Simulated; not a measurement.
# DyBi2O4Br, PBEsol +U: a self-consistent calculation at fixed positions

Program: an electronic-structure code (development build), plane waves with its own PAW datasets. The cell is a known structure type with other elements put in, at an estimated volume. It was generated, and needn't be a real material.

## Input

Lengths are in Å, energies in eV and positions fractional. Keys for the starting density, mixing and convergence are left out.

```yaml
crystal:
  lattice:
    - [3.907414, 0.0, 0.0]
    - [0.0, 3.907414, 0.0]
    - [0.0, 0.0, 9.278176]
  atoms:
    - { symbol: Dy, position: [0.0, 0.0, 0.0] }
    - { symbol: Bi, position: [0.5, 0.5, 0.7293] }
    - { symbol: Bi, position: [0.5, 0.5, 0.2707] }
    - { symbol: O, position: [0.5, 0.0, 0.854] }
    - { symbol: O, position: [0.0, 0.5, 0.854] }
    - { symbol: O, position: [0.5, 0.0, 0.146] }
    - { symbol: O, position: [0.0, 0.5, 0.146] }
    - { symbol: Br, position: [0.0, 0.0, 0.5] }
kpoints:
  mp_grid: { grid: [5, 5, 2], shift: [0.5, 0.5, 0.5] }
magnetization:
  spin_polarized: true
scf:
  occupations: { method: fermi_dirac }
hamiltonian:
  pseudopotentials: { kind: paw }
  xc: pbesol
  hubbard:
    projectors: all-electron-ortho-atomic
    sites: [{ species: Dy, l: f, u_eff: 2.36 }]
    double_counting: amf
basis:
  ecutwfc: 420
```

## Result

- Free energy: -39967.2912 eV per cell, -4995.9114 eV per atom (its zero depends on the PAW datasets)
- Energy extrapolated to zero smearing: -39967.2912 eV per cell
- Valence electrons: 81
- k-points at the start of the run: 25 (the crystal's symmetry wasn't imposed)
- Spin: collinear
- Total spin moment of the cell: about 5.0 μB

Electrons near each atom are the smooth valence density's integral over a sphere (radii in Å: Dy 1.40, Bi 1.40, O 0.95, Br 1.40). The spheres may overlap, only waves up to 11 Å⁻¹ are summed, and the values aren't ionic charges. The spin moments are the program's own, from other spheres that don't overlap.

| Atom | Electrons | Spin moment, μB |
|---|---|---|
| Dy 1 | 17.82 | 4.88 |
| Bi 2 | 12.69 | 0.00 |
| Bi 3 | 12.69 | 0.00 |
| O 4 | 5.65 | 0.01 |
| O 5 | 5.65 | 0.01 |
| O 6 | 5.65 | 0.01 |
| O 7 | 5.65 | 0.01 |
| Br 8 | 6.04 | 0.00 |

Eigenvalues of the Hubbard occupation matrices (spin up; spin down):

- Dy 1 4f: 1.00 1.00 1.00 1.00 1.00 1.00 1.00; 0.01 0.02 0.02 0.02 0.05 1.00 1.00

Long-wave Fourier components of the smooth valence density, as its integral over the cell times exp(-iG·r), in electrons:

| h k l | d, Å | Re | Im |
|---|---|---|---|
| 0 0 1 | 9.278 | 23.0 | 0.00 |
| 0 0 2 | 4.639 | -6.03 | 0.00 |
| 0 1 0 | 3.907 | -0.66 | 0.00 |
| 1 0 0 | 3.907 | -0.66 | 0.00 |
| 0 1 1 | 3.601 | 12.8 | 0.00 |
| 0 1 -1 | 3.601 | 12.8 | 0.00 |
| 1 0 1 | 3.601 | 12.8 | 0.00 |
| 1 0 -1 | 3.601 | 12.8 | 0.00 |
| 0 0 3 | 3.093 | -1.04 | 0.00 |
| 0 1 2 | 2.989 | 30.4 | 0.00 |
| 0 1 -2 | 2.989 | 30.4 | 0.00 |
| 1 0 2 | 2.989 | 30.4 | 0.00 |
| 1 0 -2 | 2.989 | 30.4 | 0.00 |
| 1 1 0 | 2.763 | 11.4 | 0.00 |

This state isn't known to be the ground state. An open f shell has many self-consistent states, and a run often ends in a higher one.
